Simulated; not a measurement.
# Tl4Zr2S6, a composed functional: a self-consistent calculation at fixed positions

Program: an electronic-structure code (development build), plane waves with its own PAW datasets. The cell is strained, with displaced atoms. It was generated, and needn't be a real material.

## Input

Lengths are in Å, energies in eV and positions fractional. Keys for the starting density, mixing and convergence are left out.

```yaml
crystal:
  lattice:
    - [7.886869, 0.030546, 0.071494]
    - [0.014529, 3.743019, -0.026571]
    - [-1.24005, -0.077059, 10.234932]
  atoms:
    - { symbol: Tl, position: [0.058835, 0.297635, 0.655561] }
    - { symbol: Tl, position: [0.934273, 0.732789, 0.333918] }
    - { symbol: Tl, position: [0.756122, 0.173327, 0.003527] }
    - { symbol: Tl, position: [0.259255, 0.744986, 0.972892] }
    - { symbol: Zr, position: [0.398173, 0.2705, 0.361115] }
    - { symbol: Zr, position: [0.588305, 0.768672, 0.658583] }
    - { symbol: S, position: [0.102148, 0.239215, 0.181677] }
    - { symbol: S, position: [0.849058, 0.657402, 0.816176] }
    - { symbol: S, position: [0.450335, 0.241138, 0.779479] }
    - { symbol: S, position: [0.522405, 0.7767, 0.212605] }
    - { symbol: S, position: [0.676473, 0.290772, 0.508736] }
    - { symbol: S, position: [0.298831, 0.717792, 0.47863] }
kpoints:
  mp_grid: { grid: [3, 5, 2], shift: [0.5, 0.0, 0.0] }
magnetization:
  spin_polarized: false
scf:
  occupations: { method: gaussian, width: 0.0166 }
  lower_state_search: "off"
hamiltonian:
  pseudopotentials: { kind: paw }
  xc: { exchange: { rpbe: 0.25, b88: 0.75 }, correlation: pbe }
basis:
  ecutwfc: 420
```

## Result

- Free energy: -59756.0205 eV per cell, -4979.6684 eV per atom (its zero depends on the PAW datasets)
- Energy extrapolated to zero smearing: -59756.0205 eV per cell
- Valence electrons: 112
- k-points at the start of the run: 16
- Spin: not polarised

Electrons near each atom are the smooth valence density's integral over a sphere (radii in Å: Tl 1.40, Zr 1.40, S 1.32). The spheres may overlap, only waves up to 11 Å⁻¹ are summed, and the values aren't ionic charges.

| Atom | Electrons |
|---|---|
| Tl 1 | 11.18 |
| Tl 2 | 11.20 |
| Tl 3 | 11.20 |
| Tl 4 | 11.15 |
| Zr 5 | 10.10 |
| Zr 6 | 10.01 |
| S 7 | 5.23 |
| S 8 | 5.34 |
| S 9 | 5.37 |
| S 10 | 5.27 |
| S 11 | 5.47 |
| S 12 | 5.59 |

Long-wave Fourier components of the smooth valence density, as the integral over the cell of the density times exp(-iG·r), in electrons:

| h k l | d, Å | Re | Im |
|---|---|---|---|
| 0 0 1 | 10.245 | -6.10 | 1.72 |
| 1 0 0 | 7.838 | -3.14 | -0.27 |
| 1 0 -1 | 6.589 | 8.23 | 3.78 |
| 1 0 1 | 5.916 | -1.64 | -0.42 |
| 0 0 2 | 5.122 | -0.02 | 3.19 |
| 1 0 -2 | 4.525 | -6.83 | 0.32 |
| 1 0 2 | 4.085 | 0.41 | -2.29 |
| 2 0 0 | 3.919 | 1.75 | 2.93 |
| 2 0 -1 | 3.804 | -31.8 | 3.77 |
| 0 1 0 | 3.743 | -2.41 | 0.70 |
| 2 0 1 | 3.532 | -7.63 | -0.58 |
| 0 1 -1 | 3.532 | 4.08 | 3.81 |
| 0 1 1 | 3.499 | 8.76 | -0.56 |
| 0 0 3 | 3.415 | 26.3 | 1.28 |

This state isn't known to be the ground state.
